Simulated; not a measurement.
# Pt2Si2Nd, a composed functional: a self-consistent calculation at fixed positions

Program: an electronic-structure code (development build), plane waves with its own PAW datasets. The cell is strained, with displaced atoms. It was generated, and needn't be a real material.

## Input

Lengths are in Å, energies in eV and positions fractional. Keys for the starting density, mixing and convergence are left out.

```yaml
crystal:
  lattice:
    - [-0.028763, 4.09458, 0.056481]
    - [4.146904, -0.028763, -0.031826]
    - [2.095838, 1.967657, -4.831411]
  atoms:
    - { symbol: Pt, position: [0.749729, 0.259665, 0.489635] }
    - { symbol: Pt, position: [0.244172, 0.755802, 0.517348] }
    - { symbol: Si, position: [0.391844, 0.37237, 0.244693] }
    - { symbol: Si, position: [0.641251, 0.636579, 0.73626] }
    - { symbol: Nd, position: [0.991483, 0.00179, 0.992255] }
kpoints:
  mp_grid: { grid: [5, 5, 4], shift: [0.0, 0.0, 0.0] }
magnetization:
  spin_polarized: false
scf:
  occupations: { method: gaussian, width: 0.0226 }
  lower_state_search: "off"
hamiltonian:
  pseudopotentials: { kind: paw }
  xc: { exchange: { rpbe: 0.12, pbe: 0.88 }, correlation: lda }
basis:
  ecutwfc: 420
```

## Result

- Free energy: -33934.7925 eV per cell, -6786.9585 eV per atom (its zero depends on the PAW datasets)
- Energy extrapolated to zero smearing: -33934.7897 eV per cell
- Valence electrons: 58
- k-points at the start of the run: 51
- Spin: not polarised

Electrons near each atom are the smooth valence density's integral over a sphere (radii in Å: Pt 1.40, Si 1.40, Nd 1.40). The spheres may overlap, only waves up to 11 Å⁻¹ are summed, and the values aren't ionic charges.

| Atom | Electrons |
|---|---|
| Pt 1 | 17.48 |
| Pt 2 | 17.49 |
| Si 3 | 4.05 |
| Si 4 | 4.22 |
| Nd 5 | 11.65 |

Long-wave Fourier components of the smooth valence density, as its integral over the cell times exp(-iG·r), in electrons:

| h k l | d, Å | Re | Im |
|---|---|---|---|
| 0 0 1 | 4.842 | -19.2 | 1.14 |
| 0 1 1 | 3.832 | 3.83 | 0.38 |
| 1 0 0 | 3.807 | 6.30 | 0.75 |
| 0 1 0 | 3.791 | 5.62 | -0.01 |
| 1 0 1 | 3.734 | 7.62 | 0.98 |
| 1 -1 0 | 2.933 | -12.9 | -1.23 |
| 1 1 1 | 2.893 | -12.9 | 1.50 |
| 1 0 -1 | 2.569 | 4.23 | -0.20 |
| 0 1 2 | 2.566 | 9.12 | 0.26 |
| 1 -1 -1 | 2.543 | 23.3 | 1.73 |
| 0 1 -1 | 2.529 | 7.82 | -0.44 |
| 1 0 2 | 2.502 | 2.97 | 0.84 |
| 1 1 0 | 2.493 | 22.8 | -0.31 |
| 1 -1 1 | 2.476 | 22.4 | 1.39 |

This state isn't known to be the ground state.
